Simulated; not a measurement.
# Pd5I2Al, RPBE: a self-consistent calculation at fixed positions

Program: an electronic-structure code (development build), plane waves with its own PAW datasets. The cell is a crystal's, with a point defect. It was generated, and needn't be a real material.

## Input

Lengths are in Å, energies in eV and positions fractional. Keys for the starting density, mixing and convergence are left out.

```yaml
crystal:
  lattice:
    - [-0.057037, 4.044118, -0.044608]
    - [4.048442, -0.057037, 0.069925]
    - [1.826939, 2.101202, -9.910716]
  atoms:
    - { symbol: Pd, position: [0.025403, 0.009429, 0.993361] }
    - { symbol: I, position: [0.179647, 0.212886, 0.67205] }
    - { symbol: Pd, position: [0.810606, 0.889659, 0.360348] }
    - { symbol: Pd, position: [0.628831, 0.125185, 0.790479] }
    - { symbol: Pd, position: [0.031621, 0.651531, 0.845319] }
    - { symbol: I, position: [0.376929, 0.896367, 0.185096] }
    - { symbol: Pd, position: [0.905947, 0.375196, 0.176341] }
    - { symbol: Al, position: [0.512366, 0.52077, 0.986516] }
kpoints:
  mp_grid: { grid: [5, 5, 2], shift: [0.0, 0.5, 0.5] }
magnetization:
  spin_polarized: false
scf:
  occupations: { method: fermi_dirac }
  lower_state_search: "off"
hamiltonian:
  pseudopotentials: { kind: paw }
  xc: rpbe
basis:
  ecutwfc: 420
```

## Result

- Free energy: -50483.8182 eV per cell, -6310.4773 eV per atom (its zero depends on the PAW datasets)
- Energy extrapolated to zero smearing: -50483.7428 eV per cell
- Valence electrons: 127
- k-points at the start of the run: 25
- Spin: not polarised

Electrons near each atom are the smooth valence density's integral over a sphere (radii in Å: Pd 1.40, I 1.40, Al 1.40). The spheres may overlap, only waves up to 11 Å⁻¹ are summed, and the values aren't ionic charges.

| Atom | Electrons |
|---|---|
| Pd 1 | 17.74 |
| I 2 | 15.49 |
| Pd 3 | 17.27 |
| Pd 4 | 17.82 |
| Pd 5 | 17.83 |
| I 6 | 15.26 |
| Pd 7 | 17.51 |
| Al 8 | 2.38 |

Long-wave Fourier components of the smooth valence density, as its integral over the cell times exp(-iG·r), in electrons:

| h k l | d, Å | Re | Im |
|---|---|---|---|
| 0 0 1 | 9.917 | 29.3 | 2.62 |
| 0 0 2 | 4.959 | -31.0 | 4.68 |
| 0 1 0 | 3.990 | 27.9 | -4.68 |
| 1 0 1 | 3.977 | 25.2 | -3.28 |
| 1 0 0 | 3.945 | 29.9 | 6.28 |
| 0 1 1 | 3.938 | 17.4 | -0.76 |
| 0 1 -1 | 3.504 | -12.4 | 3.89 |
| 1 0 2 | 3.482 | -11.7 | 1.55 |
| 1 0 -1 | 3.417 | 2.56 | -4.24 |
| 0 1 2 | 3.400 | -21.7 | 15.5 |
| 0 0 3 | 3.306 | -8.28 | -5.63 |
| 1 -1 0 | 2.900 | -9.15 | -0.19 |
| 0 1 -2 | 2.881 | 24.6 | 1.60 |
| 1 0 3 | 2.862 | 22.3 | 1.69 |

This state isn't known to be the ground state.
